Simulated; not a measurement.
# Rh2H2, a composed functional: a self-consistent calculation at fixed positions

Program: an electronic-structure code (development build), plane waves with its own PAW datasets. The cell is a known structure type with other elements put in, then strained and with its atoms displaced. It was generated, and needn't be a real material.

## Input

Lengths are in Å, energies in eV and positions fractional. Keys for the starting density, mixing and convergence are left out.

```yaml
crystal:
  lattice:
    - [1.624409, 2.905494, 0.013552]
    - [-1.660567, 2.92637, -0.011677]
    - [0.030488, 0.001308, 3.947797]
  atoms:
    - { symbol: Rh, position: [0.976979, 0.013001, 0.982099] }
    - { symbol: Rh, position: [0.002247, 0.956693, 0.486271] }
    - { symbol: H, position: [0.365811, 0.299075, 0.264016] }
    - { symbol: H, position: [0.668607, 0.671486, 0.748097] }
kpoints:
  mp_grid: { grid: [5, 4, 3], shift: [0, 0, 0] }
magnetization:
  spin_polarized: false
scf:
  occupations: { method: fermi_dirac }
hamiltonian:
  pseudopotentials: { kind: paw }
  xc: { preset: r2scan0, exx: 0.085 }
basis:
  ecutwfc: 500
```

## Result

The hybrid ran on the mesh above. Its free energy and density were then corrected to a 6×6×5 mesh, by adding the change that an r2SCAN run showed between the two meshes.

- Free energy: -12854.2600 eV per cell, -3213.5650 eV per atom (its zero depends on the PAW datasets)
- Valence electrons: 36
- k-points at the start of the run: 31
- Spin: not polarised

Electrons near each atom are the smooth valence density's integral over a sphere (radii in Å: Rh 1.40, H 0.66). The spheres may overlap, only waves up to 11 Å⁻¹ are summed, and the values aren't ionic charges.

| Atom | Electrons |
|---|---|
| Rh 1 | 17.67 |
| Rh 2 | 17.68 |
| H 3 | 0.60 |
| H 4 | 0.60 |

Long-wave Fourier components of the smooth valence density, as its integral over the cell times exp(-iG·r), in electrons:

| h k l | d, Å | Re | Im |
|---|---|---|---|
| 0 0 1 | 3.947 | -0.10 | 0.34 |
| 1 1 0 | 2.916 | 19.9 | 3.35 |
| 0 1 0 | 2.877 | 19.7 | 1.89 |
| 1 0 0 | 2.846 | 19.6 | 1.43 |
| 1 1 1 | 2.346 | 1.25 | -1.41 |
| 1 1 -1 | 2.344 | -0.71 | -1.86 |
| 0 1 -1 | 2.340 | 0.92 | -3.03 |
| 1 0 1 | 2.324 | -1.01 | 1.63 |
| 0 1 1 | 2.311 | -0.36 | -2.66 |
| 1 0 -1 | 2.294 | 0.85 | 1.01 |
| 0 0 2 | 1.974 | 12.3 | 2.72 |
| 1 2 0 | 1.682 | 9.75 | 2.44 |
| 2 1 0 | 1.664 | 10.0 | 2.08 |
| 1 -1 0 | 1.642 | 9.61 | -0.39 |

This state isn't known to be the ground state.
